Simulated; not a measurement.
# TiF4, a composed functional: a self-consistent calculation at fixed positions

Program: an electronic-structure code (development build), plane waves with its own PAW datasets. The cell is a known structure type with other elements put in, at an estimated volume. It was generated, and needn't be a real material.

## Input

Lengths are in Å, energies in eV and positions fractional. Keys for the starting density, mixing and convergence are left out.

```yaml
crystal:
  lattice:
    - [0.0, 3.80651234, 0.0]
    - [3.80651234, 0.0, 0.0]
    - [1.90325567, 1.90325567, -3.72662178]
  atoms:
    - { symbol: Ti, position: [0.0, 0.0, 0.0], spin: 1.0 }
    - { symbol: F, position: [0.237, 0.237, 0.526], spin: 0.0 }
    - { symbol: F, position: [0.763, 0.763, 0.474], spin: 0.0 }
    - { symbol: F, position: [0.5, 0.0, 0.0], spin: 0.0 }
    - { symbol: F, position: [0.0, 0.5, 0.0], spin: 0.0 }
kpoints:
  mp_grid: { grid: [3, 3, 3], shift: [0, 0, 0] }
magnetization:
  spin_polarized: true
scf:
  occupations: { method: fermi_dirac, width: 0.0116 }
hamiltonian:
  pseudopotentials: { kind: paw }
  xc:
    exchange: pbe
    correlation: pbe
    exx: { coeff: 0.187, omega: 0.332 }
basis:
  ecutwfc: 420
```

## Result

The hybrid ran on the mesh above. Its free energy and density were then corrected to a 5×5×5 mesh, by adding the change that a PBE run showed between the two meshes.

- Free energy: -5737.2673 eV per cell, -1147.4535 eV per atom (its zero depends on the PAW datasets)
- Valence electrons: 40
- k-points at the start of the run: 6
- Spin: collinear, with every site's spin moment under 0.01 μB

Electrons near each atom are the smooth valence density's integral over a sphere (radii in Å: Ti 1.40, F 0.96). The spheres may overlap, only waves up to 11 Å⁻¹ are summed, and the values aren't ionic charges.

| Atom | Electrons |
|---|---|
| Ti 1 | 12.59 |
| F 2 | 6.76 |
| F 3 | 6.76 |
| F 4 | 6.81 |
| F 5 | 6.81 |

Long-wave Fourier components of the smooth valence density, as the integral over the cell of the density times exp(-iG·r), in electrons:

| h k l | d, Å | Re | Im |
|---|---|---|---|
| 0 0 1 | 3.727 | 8.08 | 0.00 |
| 0 1 0 | 3.390 | 8.59 | 0.00 |
| 0 1 1 | 3.390 | 8.59 | 0.00 |
| 1 0 0 | 3.390 | 8.59 | 0.00 |
| 1 0 1 | 3.390 | 8.59 | 0.00 |
| 1 1 1 | 2.692 | 6.47 | 0.00 |
| 1 -1 0 | 2.692 | 6.47 | 0.00 |
| 1 1 2 | 2.182 | -12.1 | 0.00 |
| 1 1 0 | 2.182 | -12.1 | 0.00 |
| 1 -1 1 | 2.182 | -12.1 | 0.00 |
| 1 -1 -1 | 2.182 | -12.1 | 0.00 |
| 0 1 2 | 2.080 | 2.81 | 0.00 |
| 1 0 2 | 2.080 | 2.81 | 0.00 |
| 0 1 -1 | 2.080 | 2.81 | 0.00 |

This state isn't known to be the ground state. A hybrid can settle in a wrong state on a partly filled d or f shell, so these values are doubtful.
